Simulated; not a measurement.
# FeSnCu2S4, PBE: a self-consistent calculation at fixed positions

Program: an electronic-structure code (development build), plane waves with its own PAW datasets. The cell is strained, with displaced atoms. It was generated, and needn't be a real material.

## Input

Lengths are in Å, energies in eV and positions fractional. Keys for the starting density, mixing and convergence are left out.

```yaml
crystal:
  lattice:
    - [-0.005194, 5.457495, -0.013075]
    - [5.474961, -0.005194, 0.057851]
    - [2.678066, 2.738992, -5.294121]
  atoms:
    - { symbol: Fe, position: [0.942309, 0.976828, 0.054734] }
    - { symbol: Sn, position: [0.504312, 0.482328, 0.002625] }
    - { symbol: Cu, position: [0.26132, 0.746446, 0.504137] }
    - { symbol: Cu, position: [0.719459, 0.215777, 0.513365] }
    - { symbol: S, position: [0.312915, 0.387605, 0.780592] }
    - { symbol: S, position: [0.618588, 0.151394, 0.294967] }
    - { symbol: S, position: [0.849461, 0.906067, 0.727294] }
    - { symbol: S, position: [0.0954, 0.564173, 0.324814] }
kpoints:
  mp_grid: { grid: [4, 4, 4], shift: [0.5, 0.5, 0.0] }
magnetization:
  spin_polarized: false
scf:
  occupations: { method: fermi_dirac }
hamiltonian:
  pseudopotentials: { kind: paw }
  xc: pbe
basis:
  ecutwfc: 420
```

## Result

- Free energy: -27362.2441 eV per cell, -3420.2805 eV per atom (its zero depends on the PAW datasets)
- Energy extrapolated to zero smearing: -27362.0774 eV per cell
- Valence electrons: 92
- k-points at the start of the run: 32
- Spin: not polarised

Electrons near each atom are the smooth valence density's integral over a sphere (radii in Å: Fe 1.40, Sn 1.40, Cu 1.40, S 1.32). The spheres may overlap, only waves up to 11 Å⁻¹ are summed, and the values aren't ionic charges.

| Atom | Electrons |
|---|---|
| Fe 1 | 15.25 |
| Sn 2 | 12.46 |
| Cu 3 | 18.71 |
| Cu 4 | 19.41 |
| S 5 | 5.47 |
| S 6 | 5.93 |
| S 7 | 5.50 |
| S 8 | 5.38 |

Long-wave Fourier components of the smooth valence density, as the integral over the cell of the density times exp(-iG·r), in electrons:

| h k l | d, Å | Re | Im |
|---|---|---|---|
| 0 0 1 | 5.316 | -12.9 | -2.52 |
| 0 1 0 | 4.909 | 4.89 | -1.07 |
| 1 0 1 | 4.864 | 6.07 | 0.51 |
| 1 0 0 | 4.846 | -1.09 | 4.89 |
| 0 1 1 | 4.825 | -1.10 | -3.09 |
| 1 -1 0 | 3.868 | -10.3 | 6.25 |
| 1 1 1 | 3.861 | -9.05 | -3.10 |
| 1 -1 1 | 3.155 | 49.3 | 4.27 |
| 1 1 0 | 3.141 | 45.1 | 22.3 |
| 1 1 2 | 3.107 | 46.4 | -9.86 |
| 1 -1 -1 | 3.101 | 51.8 | -4.94 |
| 0 1 -1 | 3.004 | -0.58 | 2.34 |
| 1 0 2 | 2.979 | 2.14 | -3.57 |
| 1 0 -1 | 2.966 | 3.76 | 7.02 |

This state isn't known to be the ground state. Spin polarisation was switched off, and a magnetic state may lie much lower.
